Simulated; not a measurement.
# Sc3Ag3Sn3, r2SCAN0: a self-consistent calculation at fixed positions

Program: an electronic-structure code (development build), plane waves with its own PAW datasets. The cell is strained, with displaced atoms. It was generated, and needn't be a real material.

## Input

Lengths are in Å, energies in eV and positions fractional. Keys for the starting density, mixing and convergence are left out.

```yaml
crystal:
  lattice:
    - [3.728602, 6.184345, 0.134502]
    - [-3.47344, 6.037026, 0.12612]
    - [0.005135, 0.09219, 4.046032]
  atoms:
    - { symbol: Sc, position: [0.545452, 0.435991, 0.496131] }
    - { symbol: Sc, position: [0.40623, 0.000872, 0.505167] }
    - { symbol: Sc, position: [0.993997, 0.55313, 0.532128] }
    - { symbol: Ag, position: [0.275038, 0.75834, 0.00194] }
    - { symbol: Ag, position: [0.747104, 0.996011, 0.999839] }
    - { symbol: Ag, position: [0.000679, 0.25906, 0.05836] }
    - { symbol: Sn, position: [0.651566, 0.682197, 0.976319] }
    - { symbol: Sn, position: [0.330253, 0.335458, 0.023786] }
    - { symbol: Sn, position: [0.997578, 0.031564, 0.518596] }
kpoints:
  mp_grid: { grid: [2, 2, 3], shift: [0, 0, 0] }
magnetization:
  spin_polarized: false
scf:
  occupations: { method: fermi_dirac }
hamiltonian:
  pseudopotentials: { kind: paw }
  xc: r2scan0
basis:
  ecutwfc: 500
```

## Result

The hybrid ran on the mesh above. Its free energy and density were then corrected to a 3×3×5 mesh, by adding the change that an r2SCAN run showed between the two meshes.

- Free energy: -47348.4975 eV per cell, -5260.9442 eV per atom (its zero depends on the PAW datasets)
- Valence electrons: 132
- k-points at the start of the run: 8
- Spin: not polarised

Electrons near each atom are the smooth valence density's integral over a sphere (radii in Å: Sc 1.40, Ag 1.40, Sn 1.40). The spheres may overlap, only waves up to 11 Å⁻¹ are summed, and the values aren't ionic charges.

| Atom | Electrons |
|---|---|
| Sc 1 | 9.43 |
| Sc 2 | 9.49 |
| Sc 3 | 9.39 |
| Ag 4 | 18.35 |
| Ag 5 | 18.25 |
| Ag 6 | 18.46 |
| Sn 7 | 12.70 |
| Sn 8 | 12.65 |
| Sn 9 | 12.59 |

Long-wave Fourier components of the smooth valence density, as the integral over the cell of the density times exp(-iG·r), in electrons:

| h k l | d, Å | Re | Im |
|---|---|---|---|
| 1 0 0 | 6.315 | 5.93 | -2.64 |
| 1 1 0 | 6.102 | 7.18 | -7.10 |
| 0 1 0 | 6.091 | 9.60 | -1.97 |
| 0 0 1 | 4.043 | 31.0 | -2.76 |
| 2 1 0 | 3.606 | -3.21 | -19.2 |
| 1 -1 0 | 3.599 | 6.21 | 22.8 |
| 1 2 0 | 3.481 | 9.64 | 13.2 |
| 1 0 1 | 3.442 | -4.99 | -1.51 |
| 1 1 1 | 3.441 | -3.25 | 0.29 |
| 0 1 1 | 3.402 | -5.11 | 4.57 |
| 1 0 -1 | 3.369 | -0.10 | 3.69 |
| 0 1 -1 | 3.336 | 9.78 | 3.45 |
| 1 1 -1 | 3.304 | 2.23 | 1.23 |
| 2 0 0 | 3.157 | 2.99 | 5.91 |

This state isn't known to be the ground state.
